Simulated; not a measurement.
# K2Si2Zn, a composed functional +U: a self-consistent calculation at fixed positions

Program: an electronic-structure code (development build), plane waves with its own PAW datasets. The cell is a known structure type with other elements put in, then strained and with its atoms displaced. It was generated, and needn't be a real material.

## Input

Lengths are in Å, energies in eV and positions fractional. Keys for the starting density, mixing and convergence are left out.

```yaml
crystal:
  lattice:
    - [0.062739, 3.739423, 0.049562]
    - [3.866596, 0.062739, 0.012584]
    - [1.937868, 1.795532, -8.187298]
  atoms:
    - { symbol: K, position: [0.358066, 0.358316, 0.256712] }
    - { symbol: K, position: [0.56942, 0.651851, 0.742187] }
    - { symbol: Si, position: [0.741686, 0.26002, 0.495392] }
    - { symbol: Si, position: [0.251973, 0.759597, 0.497431] }
    - { symbol: Zn, position: [0.016633, 0.978586, 0.999697] }
kpoints:
  mp_grid: { grid: [5, 5, 3], shift: [0.5, 0.0, 0.0] }
magnetization:
  spin_polarized: false
scf:
  occupations: { method: fermi_dirac, width: 0.0786 }
  lower_state_search: "off"
hamiltonian:
  pseudopotentials: { kind: paw }
  xc: { exchange: { pbe: 0.59, rpw86: 0.41 }, correlation: pbe }
  hubbard:
    projectors: all-electron-ortho-atomic
    sites: [{ species: Zn, l: d, u_eff: 7.54 }]
basis:
  ecutwfc: 420
```

## Result

- Free energy: -7697.8459 eV per cell, -1539.5692 eV per atom (its zero depends on the PAW datasets)
- Energy extrapolated to zero smearing: -7697.8052 eV per cell
- Valence electrons: 38
- k-points at the start of the run: 38
- Spin: not polarised

Electrons near each atom are the smooth valence density's integral over a sphere (radii in Å: K 1.40, Si 1.40, Zn 1.40). The spheres may overlap, only waves up to 11 Å⁻¹ are summed, and the values aren't ionic charges.

| Atom | Electrons |
|---|---|
| K 1 | 8.10 |
| K 2 | 8.09 |
| Si 3 | 3.27 |
| Si 4 | 3.28 |
| Zn 5 | 10.95 |

Eigenvalues of the Hubbard occupation matrices (for one spin):

- Zn 5 3d: 1.00 1.00 1.00 1.00 1.00

Long-wave Fourier components of the smooth valence density, as its integral over the cell times exp(-iG·r), in electrons:

| h k l | d, Å | Re | Im |
|---|---|---|---|
| 0 0 1 | 8.216 | 3.68 | -0.14 |
| 0 0 2 | 4.108 | 1.28 | 0.14 |
| 0 1 0 | 3.767 | 2.05 | 1.49 |
| 0 1 1 | 3.757 | 0.07 | 1.55 |
| 1 0 0 | 3.664 | 0.06 | -3.06 |
| 1 0 1 | 3.624 | 2.70 | -2.50 |
| 0 1 -1 | 3.167 | 17.3 | 0.84 |
| 0 1 2 | 3.149 | 15.7 | 1.02 |
| 1 0 -1 | 3.125 | 15.2 | 0.58 |
| 1 0 2 | 3.050 | 16.6 | 1.12 |
| 0 0 3 | 2.739 | 7.83 | -0.03 |
| 1 1 1 | 2.732 | 15.4 | 2.10 |
| 1 -1 0 | 2.643 | 14.6 | 0.25 |
| 1 1 0 | 2.610 | 8.89 | 0.15 |

This state isn't known to be the ground state.
